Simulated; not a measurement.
# Fe2F4Ni2In2S4Os2, a composed functional: a self-consistent calculation at fixed positions

Program: an electronic-structure code (development build), plane waves with its own PAW datasets. The cell is a stack of two films. It was generated, and needn't be a real material.

## Input

Lengths are in Å, energies in eV and positions fractional. Keys for the starting density, mixing and convergence are left out.

```yaml
crystal:
  lattice:
    - [3.611296, 0.037185, 0.122069]
    - [-0.044479, -4.457509, 0.059504]
    - [0.589061, -0.240055, 17.134272]
  atoms:
    - { symbol: Fe, position: [0.413391, 0.966469, 0.069812], spin: 4.0 }
    - { symbol: Fe, position: [0.921358, 0.476493, 0.207656], spin: -4.0 }
    - { symbol: F, position: [0.404424, 0.26596, 0.150561], spin: 0.0 }
    - { symbol: F, position: [0.918791, 0.764529, 0.122198], spin: 0.0 }
    - { symbol: F, position: [0.404253, 0.661596, 0.261529], spin: 0.0 }
    - { symbol: F, position: [0.9107, 0.172867, 0.014046], spin: 0.0 }
    - { symbol: Ni, position: [0.593179, 0.267033, 0.461032], spin: 2.0 }
    - { symbol: Ni, position: [0.099215, 0.769545, 0.329783], spin: -2.0 }
    - { symbol: In, position: [0.604316, 0.26217, 0.803189], spin: 0.0 }
    - { symbol: In, position: [0.110537, 0.761398, 0.663216], spin: 0.0 }
    - { symbol: S, position: [0.614695, 0.263835, 0.674505], spin: 0.0 }
    - { symbol: S, position: [0.107372, 0.765803, 0.791904], spin: 0.0 }
    - { symbol: S, position: [0.587671, 0.267839, 0.928854], spin: 0.0 }
    - { symbol: S, position: [0.093085, 0.772524, 0.538165], spin: 0.0 }
    - { symbol: Os, position: [0.606597, 0.769209, 0.395567], spin: 2.0 }
    - { symbol: Os, position: [0.094941, 0.266009, 0.394969], spin: -2.0 }
kpoints:
  mp_grid: { grid: [5, 4, 1], shift: [0.5, 0.0, 0.0] }
magnetization:
  spin_polarized: true
scf:
  occupations: { method: fermi_dirac }
hamiltonian:
  pseudopotentials: { kind: paw }
  xc: { exchange: { rpbe: 0.57, rpw86: 0.43 }, correlation: pbe }
basis:
  ecutwfc: 420
```

## Result

- Free energy: -61670.5366 eV per cell, -3854.4085 eV per atom (its zero depends on the PAW datasets)
- Energy extrapolated to zero smearing: -61670.3044 eV per cell
- Valence electrons: 178
- k-points at the start of the run: 11
- Spin: collinear
- Total spin moment of the cell: about 0.0 μB

Electrons near each atom are the smooth valence density's integral over a sphere (radii in Å: Fe 1.40, F 0.96, Ni 1.38, In 1.40, S 1.32, Os 1.40). The spheres may overlap, only waves up to 11 Å⁻¹ are summed, and the values aren't ionic charges. The spin moments are the program's own, from other spheres that don't overlap.

| Atom | Electrons | Spin moment, μB |
|---|---|---|
| Fe 1 | 15.05 | 3.23 |
| Fe 2 | 15.15 | -3.11 |
| F 3 | 6.71 | 0.02 |
| F 4 | 6.73 | -0.01 |
| F 5 | 6.87 | -0.05 |
| F 6 | 6.68 | 0.07 |
| Ni 7 | 18.43 | 0.00 |
| Ni 8 | 19.67 | -0.07 |
| In 9 | 11.85 | 0.00 |
| In 10 | 11.84 | 0.00 |
| S 11 | 5.50 | 0.00 |
| S 12 | 5.48 | 0.01 |
| S 13 | 5.42 | 0.04 |
| S 14 | 5.39 | -0.01 |
| Os 15 | 15.22 | -0.06 |
| Os 16 | 15.19 | -0.04 |

Long-wave Fourier components of the smooth valence density, as its integral over the cell times exp(-iG·r), in electrons:

| h k l | d, Å | Re | Im |
|---|---|---|---|
| 0 0 1 | 17.099 | -20.7 | -41.3 |
| 0 0 2 | 8.550 | -6.37 | 15.5 |
| 0 0 3 | 5.700 | 5.85 | -41.9 |
| 0 1 0 | 4.455 | -0.02 | 0.47 |
| 0 1 1 | 4.342 | 24.9 | 0.48 |
| 0 1 -1 | 4.282 | -3.72 | -16.9 |
| 0 0 4 | 4.275 | -15.3 | 7.84 |
| 0 1 2 | 3.998 | 30.6 | -27.6 |
| 0 1 -2 | 3.906 | 15.4 | -19.0 |
| 1 0 0 | 3.604 | 0.80 | -1.18 |
| 1 0 1 | 3.577 | -10.4 | -8.75 |
| 0 1 3 | 3.560 | 4.13 | 8.45 |
| 1 0 -1 | 3.479 | 2.53 | 11.2 |
| 0 1 -3 | 3.463 | 29.7 | 53.6 |

This state isn't known to be the ground state.
